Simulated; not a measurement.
# F3Ti, r2SCAN +U with spin-orbit coupling: a self-consistent calculation at fixed positions

Program: an electronic-structure code (development build), plane waves with its own PAW datasets. The cell is a known structure type with other elements put in, then strained and with its atoms displaced. It was generated, and needn't be a real material.

## Input

Lengths are in Å, energies in eV and positions fractional. Keys for the starting density, mixing and convergence are left out.

```yaml
crystal:
  lattice:
    - [3.926607, -0.011728, -0.048284]
    - [-0.011728, 3.802348, 0.027479]
    - [-0.048284, 0.027479, 3.899961]
  atoms:
    - { symbol: F, position: [0.545766, 0.015842, 0.974691] }
    - { symbol: F, position: [0.998739, 0.47546, 0.981121] }
    - { symbol: F, position: [0.018247, 0.047723, 0.455299] }
    - { symbol: Ti, position: [0.029003, 0.008025, 0.02195], spin: 1, spin_axis: [0.99992, -0.00299, -0.0123] }
kpoints:
  mp_grid: { grid: [5, 5, 5], shift: [0.5, 0.0, 0.5] }
magnetization:
  noncollinear: true
  spin_orbit: true
scf:
  occupations: { method: cold, width: 0.1629 }
hamiltonian:
  pseudopotentials: { kind: paw_fr }
  xc: r2scan
  hubbard:
    projectors: all-electron-ortho-atomic
    sites: [{ species: Ti, l: d, u_eff: 5.15 }]
basis:
  ecutwfc: 500
```

## Result

- Free energy: -4935.0629 eV per cell, -1233.7657 eV per atom (its zero depends on the PAW datasets)
- Energy extrapolated to zero smearing: -4935.0629 eV per cell
- Valence electrons: 33
- k-points at the start of the run: 125
- Spin: spinor wavefunctions
- Total spin moment of the cell: about (1.0, 0.0, 0.0) μB

Electrons near each atom are the smooth valence density's integral over a sphere (radii in Å: F 0.96, Ti 1.40). The spheres may overlap, only waves up to 11 Å⁻¹ are summed, and the values aren't ionic charges. The spin moments are the program's own, under a smooth weight round each atom that overlaps its neighbours', so an atom can show some of a neighbour's spin and they needn't add up to the total.

| Atom | Electrons | Spin moment (x, y, z), μB |
|---|---|---|
| F 1 | 6.82 | 0.14, 0.00, 0.00 |
| F 2 | 6.87 | 0.16, 0.00, 0.00 |
| F 3 | 6.88 | 0.07, 0.00, 0.00 |
| Ti 4 | 12.28 | 0.82, 0.00, -0.01 |

Eigenvalues of the Hubbard occupation matrices (spin and orbital together):

- Ti 4 3d: 0.06 0.08 0.08 0.09 0.09 0.15 0.16 0.17 0.19 0.99

Long-wave Fourier components of the smooth valence density, as the integral over the cell of the density times exp(-iG·r), in electrons:

| h k l | d, Å | Re | Im |
|---|---|---|---|
| 1 0 0 | 3.926 | 14.5 | -0.40 |
| 0 0 1 | 3.899 | 14.7 | -1.18 |
| 0 1 0 | 3.802 | 14.1 | -3.78 |
| 1 0 -1 | 2.801 | 2.37 | 3.52 |
| 0 1 1 | 2.741 | 1.57 | -2.32 |
| 1 -1 0 | 2.739 | 1.36 | 1.87 |
| 1 0 1 | 2.733 | 1.17 | -1.69 |
| 1 1 0 | 2.723 | 1.16 | -2.50 |
| 0 1 -1 | 2.703 | 1.98 | 1.96 |
| 1 -1 -1 | 2.271 | -7.57 | 3.28 |
| 1 1 -1 | 2.240 | -6.34 | 4.55 |
| 1 1 1 | 2.225 | -7.96 | -1.69 |
| 1 -1 1 | 2.213 | -7.66 | -3.21 |
| 2 0 0 | 1.963 | 15.5 | -4.69 |

This state isn't known to be the ground state.
